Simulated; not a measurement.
# AgY2Au, a composed functional: a self-consistent calculation at fixed positions

Program: an electronic-structure code (development build), plane waves with its own PAW datasets. The cell is a known structure type with other elements put in, then strained and with its atoms displaced. It was generated, and needn't be a real material.

## Input

Lengths are in Å, energies in eV and positions fractional. Keys for the starting density, mixing and convergence are left out.

```yaml
crystal:
  lattice:
    - [0.016489, 3.424296, 3.423313]
    - [3.44578, -0.004863, 3.444664]
    - [3.433792, 3.43366, 0.007124]
  atoms:
    - { symbol: Ag, position: [0.951681, 0.049625, 0.017212] }
    - { symbol: "Y", position: [0.217807, 0.320127, 0.274172] }
    - { symbol: "Y", position: [0.756527, 0.772221, 0.729047] }
    - { symbol: Au, position: [0.516698, 0.491578, 0.479487] }
kpoints:
  mp_grid: { grid: [5, 5, 5], shift: [0.0, 0.0, 0.0] }
magnetization:
  spin_polarized: false
scf:
  occupations: { method: fermi_dirac }
  lower_state_search: "off"
hamiltonian:
  pseudopotentials: { kind: paw }
  xc:
    exchange: { pbe: { weight: 1.0, kappa: 1.011, mu: 0.2497 } }
    correlation: lda
basis:
  ecutwfc: 420
```

## Result

- Free energy: -28796.9287 eV per cell, -7199.2322 eV per atom (its zero depends on the PAW datasets)
- Energy extrapolated to zero smearing: -28796.8843 eV per cell
- Valence electrons: 60
- k-points at the start of the run: 63
- Spin: not polarised

Electrons near each atom are the smooth valence density's integral over a sphere (radii in Å: Ag 1.40, Y 1.40, Au 1.40). The spheres may overlap, only waves up to 11 Å⁻¹ are summed, and the values aren't ionic charges.

| Atom | Electrons |
|---|---|
| Ag 1 | 18.37 |
| Y 2 | 9.12 |
| Y 3 | 9.07 |
| Au 4 | 18.14 |

Long-wave Fourier components of the smooth valence density, as its integral over the cell times exp(-iG·r), in electrons:

| h k l | d, Å | Re | Im |
|---|---|---|---|
| 0 1 0 | 3.977 | -2.10 | -4.76 |
| 1 1 1 | 3.969 | 2.84 | -3.35 |
| 0 0 1 | 3.958 | -1.32 | -3.44 |
| 1 0 0 | 3.944 | 1.67 | 6.08 |
| 0 1 1 | 3.432 | 14.4 | 0.20 |
| 1 0 1 | 3.431 | 14.6 | 2.15 |
| 1 1 0 | 3.430 | 15.0 | 1.76 |
| 1 2 1 | 2.436 | 25.5 | -6.87 |
| 0 1 -1 | 2.431 | 27.3 | -5.05 |
| 1 1 2 | 2.428 | 26.8 | -2.15 |
| 1 -1 0 | 2.425 | 24.9 | 7.37 |
| 2 1 1 | 2.421 | 27.5 | 0.60 |
| 1 0 -1 | 2.416 | 26.2 | 2.72 |
| 1 2 0 | 2.075 | 1.84 | -3.23 |

This state isn't known to be the ground state.
